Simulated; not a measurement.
# Pb6Ce2, PBE +U: a self-consistent calculation at fixed positions

Program: an electronic-structure code (development build), plane waves with its own PAW datasets. The cell matches entry 1525520 of the Crystallography Open Database, at 0.971 times its volume per atom.

## Input

Lengths are in Å, energies in eV and positions fractional. Keys for the starting density, mixing and convergence are left out.

```yaml
crystal:
  lattice:
    - [4.8262522, 4.8262522, 0.0]
    - [4.8262522, -4.8262522, 0.0]
    - [0.0, 0.0, 4.8262522]
  atoms:
    - { symbol: Pb, position: [0.25, 0.75, 0.5] }
    - { symbol: Pb, position: [0.75, 0.25, 0.5] }
    - { symbol: Pb, position: [0.25, 0.25, 0.5] }
    - { symbol: Pb, position: [0.75, 0.75, 0.5] }
    - { symbol: Pb, position: [0.0, 0.5, 0.0] }
    - { symbol: Pb, position: [0.5, 0.0, 0.0] }
    - { symbol: Ce, position: [0.0, 0.0, 0.0], spin: 1.0 }
    - { symbol: Ce, position: [0.5, 0.5, 0.0], spin: 1.0 }
kpoints:
  mp_grid: { grid: [3, 3, 4], shift: [0.0, 0.0, 0.0] }
magnetization:
  spin_polarized: true
scf:
  occupations: { method: fermi_dirac, width: 0.0107 }
hamiltonian:
  pseudopotentials: { kind: paw }
  xc: pbe
  hubbard:
    projectors: all-electron-ortho-atomic
    sites: [{ species: Ce, l: f, u_eff: 6.25 }]
basis:
  ecutwfc: 420
```

## Result

- Free energy: -84591.1088 eV per cell, -10573.8886 eV per atom (its zero depends on the PAW datasets)
- Energy extrapolated to zero smearing: -84591.1080 eV per cell
- Valence electrons: 108
- k-points at the start of the run: 19 (the crystal's symmetry wasn't imposed)
- Spin: collinear
- Total spin moment of the cell: about 2.0 μB

Electrons near each atom are the smooth valence density's integral over a sphere (radii in Å: Pb 1.40, Ce 1.40). The spheres may overlap, only waves up to 11 Å⁻¹ are summed, and the values aren't ionic charges. The spin moments are the program's own, from other spheres that don't overlap.

| Atom | Electrons | Spin moment, μB |
|---|---|---|
| Pb 1 | 12.10 | 0.00 |
| Pb 2 | 12.10 | 0.00 |
| Pb 3 | 12.09 | -0.02 |
| Pb 4 | 12.09 | -0.02 |
| Pb 5 | 12.08 | -0.01 |
| Pb 6 | 12.08 | -0.01 |
| Ce 7 | 9.33 | 1.00 |
| Ce 8 | 9.33 | 1.00 |

Long-wave Fourier components of the smooth valence density, as its integral over the cell times exp(-iG·r), in electrons:

| h k l | d, Å | Re | Im |
|---|---|---|---|
| 0 0 1 | 4.826 | -5.51 | 0.00 |
| 1 1 0 | 4.826 | -5.44 | 0.00 |
| 1 -1 0 | 4.826 | -5.46 | 0.00 |
| 0 2 0 | 3.413 | -6.01 | 0.00 |
| 1 1 1 | 3.413 | -5.97 | 0.00 |
| 1 1 -1 | 3.413 | -5.97 | 0.00 |
| 1 -1 1 | 3.413 | -5.98 | 0.00 |
| 1 -1 -1 | 3.413 | -5.98 | 0.00 |
| 2 0 0 | 3.413 | -6.01 | 0.00 |
| 0 2 1 | 2.786 | 49.2 | 0.00 |
| 0 2 -1 | 2.786 | 49.2 | 0.00 |
| 2 0 1 | 2.786 | 49.2 | 0.00 |
| 2 0 -1 | 2.786 | 49.2 | 0.00 |
| 0 0 2 | 2.413 | 39.9 | 0.00 |

This state isn't known to be the ground state. An open f shell has many self-consistent states, and a run often ends in a higher one.
